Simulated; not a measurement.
# Si2Rh, PBE with spin-orbit coupling: a self-consistent calculation at fixed positions

Program: an electronic-structure code (development build), plane waves with its own PAW datasets. The cell is a known structure type with other elements put in, then strained and with its atoms displaced. It was generated, and needn't be a real material.

## Input

Lengths are in Å, energies in eV and positions fractional. Keys for the starting density, mixing and convergence are left out.

```yaml
crystal:
  lattice:
    - [1.73129, 3.048905, 0.007216]
    - [-1.652259, 3.003277, -0.032417]
    - [0.045594, -0.016738, 4.084677]
  atoms:
    - { symbol: Si, position: [0.364357, 0.319208, 0.501743] }
    - { symbol: Si, position: [0.668939, 0.67365, 0.504966] }
    - { symbol: Rh, position: [0.99524, 0.002715, 0.00423] }
kpoints:
  mp_grid: { grid: [6, 6, 5], shift: [0.0, 0.0, 0.5] }
magnetization:
  noncollinear: true
  spin_orbit: true
scf:
  occupations: { method: fermi_dirac }
hamiltonian:
  pseudopotentials: { kind: paw_fr }
  xc: pbe
basis:
  ecutwfc: 420
```

## Result

- Free energy: -7672.6401 eV per cell, -2557.5467 eV per atom (its zero depends on the PAW datasets)
- Energy extrapolated to zero smearing: -7672.6118 eV per cell
- Valence electrons: 25
- k-points at the start of the run: 92
- Spin: spinor wavefunctions, with every site's spin moment under 0.01 μB

Electrons near each atom are the smooth valence density's integral over a sphere (radii in Å: Si 1.40, Rh 1.40). The spheres may overlap, only waves up to 11 Å⁻¹ are summed, and the values aren't ionic charges.

| Atom | Electrons |
|---|---|
| Si 1 | 4.55 |
| Si 2 | 4.55 |
| Rh 3 | 16.11 |

Long-wave Fourier components of the smooth valence density, as its integral over the cell times exp(-iG·r), in electrons:

| h k l | d, Å | Re | Im |
|---|---|---|---|
| 0 0 1 | 4.084 | 8.96 | -0.26 |
| 1 1 0 | 3.025 | 9.69 | 0.24 |
| 1 0 0 | 2.986 | 9.38 | 0.47 |
| 0 1 0 | 2.919 | 9.61 | -0.20 |
| 1 1 -1 | 2.441 | 9.28 | 0.32 |
| 1 0 1 | 2.429 | 9.34 | -0.04 |
| 1 1 1 | 2.421 | 9.20 | -0.17 |
| 0 1 -1 | 2.402 | 9.02 | 0.10 |
| 1 0 -1 | 2.392 | 9.14 | 0.44 |
| 0 1 1 | 2.348 | 8.71 | -0.37 |
| 0 0 2 | 2.042 | 7.36 | -0.39 |
| 2 1 0 | 1.753 | 4.96 | 0.30 |
| 1 2 0 | 1.712 | 4.60 | 0.01 |
| 1 1 -2 | 1.699 | 5.00 | 0.32 |

This state isn't known to be the ground state.
